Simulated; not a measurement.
# Rb2PdC2, a composed functional: a self-consistent calculation at fixed positions

Program: an electronic-structure code (development build), plane waves with its own PAW datasets. The cell is disordered. It was generated, and needn't be a real material.

## Input

Lengths are in Å, energies in eV and positions fractional. Keys for the starting density, mixing and convergence are left out.

```yaml
crystal:
  lattice:
    - [5.830471, -1.875877, -0.842901]
    - [0.505855, 4.65406, 0.174049]
    - [0.183587, 1.046086, 5.158077]
  atoms:
    - { symbol: Rb, position: [0.404743, 0.107604, 0.34254] }
    - { symbol: Rb, position: [0.820526, 0.792022, 0.075142] }
    - { symbol: Pd, position: [0.112872, 0.457594, 0.608321] }
    - { symbol: C, position: [0.254417, 0.797759, 0.905605] }
    - { symbol: C, position: [0.719315, 0.355249, 0.742404] }
kpoints:
  mp_grid: { grid: [3, 4, 4], shift: [0.5, 0.0, 0.5] }
magnetization:
  spin_polarized: false
scf:
  occupations: { method: fermi_dirac, width: 0.0209 }
  lower_state_search: "off"
hamiltonian:
  pseudopotentials: { kind: paw }
  xc: { exchange: { pbe: 0.86, rpw86: 0.14 }, correlation: pbe }
basis:
  ecutwfc: 420
```

## Result

- Free energy: -14015.9830 eV per cell, -2803.1966 eV per atom (its zero depends on the PAW datasets)
- Energy extrapolated to zero smearing: -14015.9775 eV per cell
- Valence electrons: 44
- k-points at the start of the run: 24
- Spin: not polarised

Electrons near each atom are the smooth valence density's integral over a sphere (radii in Å: Rb 1.40, Pd 1.40, C 1.06). The spheres may overlap, only waves up to 11 Å⁻¹ are summed, and the values aren't ionic charges.

| Atom | Electrons |
|---|---|
| Rb 1 | 7.48 |
| Rb 2 | 7.49 |
| Pd 3 | 16.93 |
| C 4 | 3.07 |
| C 5 | 3.08 |

Long-wave Fourier components of the smooth valence density, as its integral over the cell times exp(-iG·r), in electrons:

| h k l | d, Å | Re | Im |
|---|---|---|---|
| 1 0 0 | 6.009 | 8.55 | -8.08 |
| 0 0 1 | 5.080 | -6.99 | 6.50 |
| 0 1 0 | 4.482 | -8.83 | -1.25 |
| 1 0 -1 | 4.127 | -7.77 | 1.95 |
| 1 -1 0 | 3.935 | -8.69 | 2.11 |
| 0 1 1 | 3.781 | 12.5 | -2.09 |
| 1 0 1 | 3.671 | 0.38 | 18.4 |
| 1 -1 -1 | 3.604 | 17.9 | 1.80 |
| 1 1 0 | 3.326 | -15.0 | 6.89 |
| 0 1 -1 | 3.055 | 6.40 | 20.8 |
| 2 0 0 | 3.005 | -3.62 | -5.10 |
| 1 1 1 | 2.908 | 8.75 | -0.92 |
| 1 -1 1 | 2.777 | -0.11 | -12.9 |
| 2 0 -1 | 2.731 | -17.1 | 10.8 |

This state isn't known to be the ground state.
